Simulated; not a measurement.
# Te4VOs2, a composed functional: a self-consistent calculation at fixed positions

Program: an electronic-structure code (development build), plane waves with its own PAW datasets. The cell is a known structure type with other elements put in, at an estimated volume. It was generated, and needn't be a real material.

## Input

Lengths are in Å, energies in eV and positions fractional. Keys for the starting density, mixing and convergence are left out.

```yaml
crystal:
  lattice:
    - [0.0, 5.846036, 0.0]
    - [5.846036, 0.0, 0.0]
    - [2.923018, 2.923018, -5.937456]
  atoms:
    - { symbol: Te, position: [0.375, 0.375, 0.75] }
    - { symbol: Te, position: [0.625, 0.125, 0.25] }
    - { symbol: Te, position: [0.875, 0.875, 0.75] }
    - { symbol: Te, position: [0.125, 0.625, 0.25] }
    - { symbol: V, position: [0.0, 0.0, 0.0] }
    - { symbol: Os, position: [0.75, 0.25, 0.5] }
    - { symbol: Os, position: [0.5, 0.5, 0.0] }
kpoints:
  mp_grid: { grid: [2, 2, 2], shift: [0, 0, 0] }
magnetization:
  spin_polarized: false
scf:
  occupations: { method: fermi_dirac, width: 0.1069 }
hamiltonian:
  pseudopotentials: { kind: paw }
  xc: { exchange: pbe, correlation: pbe, exx: { coeff: 0.353 } }
basis:
  ecutwfc: 420
```

## Result

The hybrid ran on the mesh above. Its free energy and density were then corrected to a 4×4×3 mesh, by adding the change that a PBE run showed between the two meshes.

- Free energy: -53611.8383 eV per cell, -7658.8340 eV per atom (its zero depends on the PAW datasets)
- Valence electrons: 109
- k-points at the start of the run: 4
- Spin: not polarised

Electrons near each atom are the smooth valence density's integral over a sphere (radii in Å: Te 1.40, V 1.40, Os 1.40). The spheres may overlap, only waves up to 11 Å⁻¹ are summed, and the values aren't ionic charges.

| Atom | Electrons |
|---|---|
| Te 1 | 14.30 |
| Te 2 | 14.30 |
| Te 3 | 14.30 |
| Te 4 | 14.30 |
| V 5 | 12.19 |
| Os 6 | 14.91 |
| Os 7 | 14.93 |

Long-wave Fourier components of the smooth valence density, as its integral over the cell times exp(-iG·r), in electrons:

| h k l | d, Å | Re | Im |
|---|---|---|---|
| 0 0 1 | 5.938 | 11.3 | 0.00 |
| 0 1 0 | 5.245 | -2.19 | -13.1 |
| 0 1 1 | 5.245 | -2.19 | 13.1 |
| 1 0 0 | 5.245 | -2.19 | 13.1 |
| 1 0 1 | 5.245 | -2.19 | -13.1 |
| 1 1 1 | 4.134 | 9.97 | 0.00 |
| 1 -1 0 | 4.134 | 9.97 | 0.00 |
| 1 1 0 | 3.393 | 29.3 | 41.3 |
| 1 1 2 | 3.393 | 29.3 | -41.3 |
| 1 -1 1 | 3.393 | 29.3 | 41.3 |
| 1 -1 -1 | 3.393 | 29.3 | -41.3 |
| 0 1 2 | 3.278 | -1.15 | -9.82 |
| 0 1 -1 | 3.278 | -1.15 | 9.82 |
| 1 0 2 | 3.278 | -1.15 | 9.82 |

This state isn't known to be the ground state.
